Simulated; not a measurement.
# Bi2O4ClGd, PBE: a self-consistent calculation at fixed positions

Program: an electronic-structure code (development build), plane waves with its own PAW datasets. The cell is strained, with displaced atoms. It was generated, and needn't be a real material.

## Input

Lengths are in Å, energies in eV and positions fractional. Keys for the starting density, mixing and convergence are left out.

```yaml
crystal:
  lattice:
    - [4.059188, 0.095875, -0.060315]
    - [0.095875, 3.791016, -0.040176]
    - [-0.138845, -0.092485, 8.797664]
  atoms:
    - { symbol: Bi, position: [0.510602, 0.491123, 0.714662] }
    - { symbol: Bi, position: [0.492288, 0.519563, 0.29528] }
    - { symbol: O, position: [0.525799, 0.99193, 0.845479] }
    - { symbol: O, position: [0.006019, 0.516737, 0.835364] }
    - { symbol: O, position: [0.508466, 0.010645, 0.152186] }
    - { symbol: O, position: [0.006893, 0.533723, 0.148801] }
    - { symbol: Cl, position: [0.007497, 0.004089, 0.504464] }
    - { symbol: Gd, position: [0.998734, 0.999041, 0.012115] }
kpoints:
  mp_grid: { grid: [5, 5, 2], shift: [0.5, 0.0, 0.0] }
magnetization:
  spin_polarized: false
scf:
  occupations: { method: fermi_dirac }
  lower_state_search: "off"
hamiltonian:
  pseudopotentials: { kind: paw }
  xc: pbe
basis:
  ecutwfc: 420
```

## Result

- Free energy: -37472.2951 eV per cell, -4684.0369 eV per atom (its zero depends on the PAW datasets)
- Energy extrapolated to zero smearing: -37471.9455 eV per cell
- Valence electrons: 79
- k-points at the start of the run: 26
- Spin: not polarised

Electrons near each atom are the smooth valence density's integral over a sphere (radii in Å: Bi 1.40, O 0.95, Cl 1.28, Gd 1.40). The spheres may overlap, only waves up to 11 Å⁻¹ are summed, and the values aren't ionic charges.

| Atom | Electrons |
|---|---|
| Bi 1 | 12.72 |
| Bi 2 | 12.61 |
| O 3 | 5.66 |
| O 4 | 5.64 |
| O 5 | 5.65 |
| O 6 | 5.67 |
| Cl 7 | 6.19 |
| Gd 8 | 15.93 |

Long-wave Fourier components of the smooth valence density, as its integral over the cell times exp(-iG·r), in electrons:

| h k l | d, Å | Re | Im |
|---|---|---|---|
| 0 0 1 | 8.793 | 16.4 | -0.44 |
| 0 0 2 | 4.397 | -7.87 | -1.66 |
| 1 0 0 | 4.054 | -2.13 | 0.74 |
| 0 1 0 | 3.787 | -1.91 | 2.11 |
| 1 0 -1 | 3.724 | 14.0 | 1.34 |
| 1 0 1 | 3.640 | 10.9 | 0.01 |
| 0 1 -1 | 3.504 | 10.9 | 2.09 |
| 0 1 1 | 3.453 | 13.8 | -0.47 |
| 1 0 -2 | 3.026 | 27.5 | 2.43 |
| 1 0 2 | 2.937 | 26.5 | -3.25 |
| 0 0 3 | 2.931 | -0.12 | -4.54 |
| 0 1 -2 | 2.898 | 27.5 | 1.34 |
| 0 1 2 | 2.841 | 25.5 | -3.10 |
| 1 1 0 | 2.837 | 10.8 | 2.03 |

This state isn't known to be the ground state.
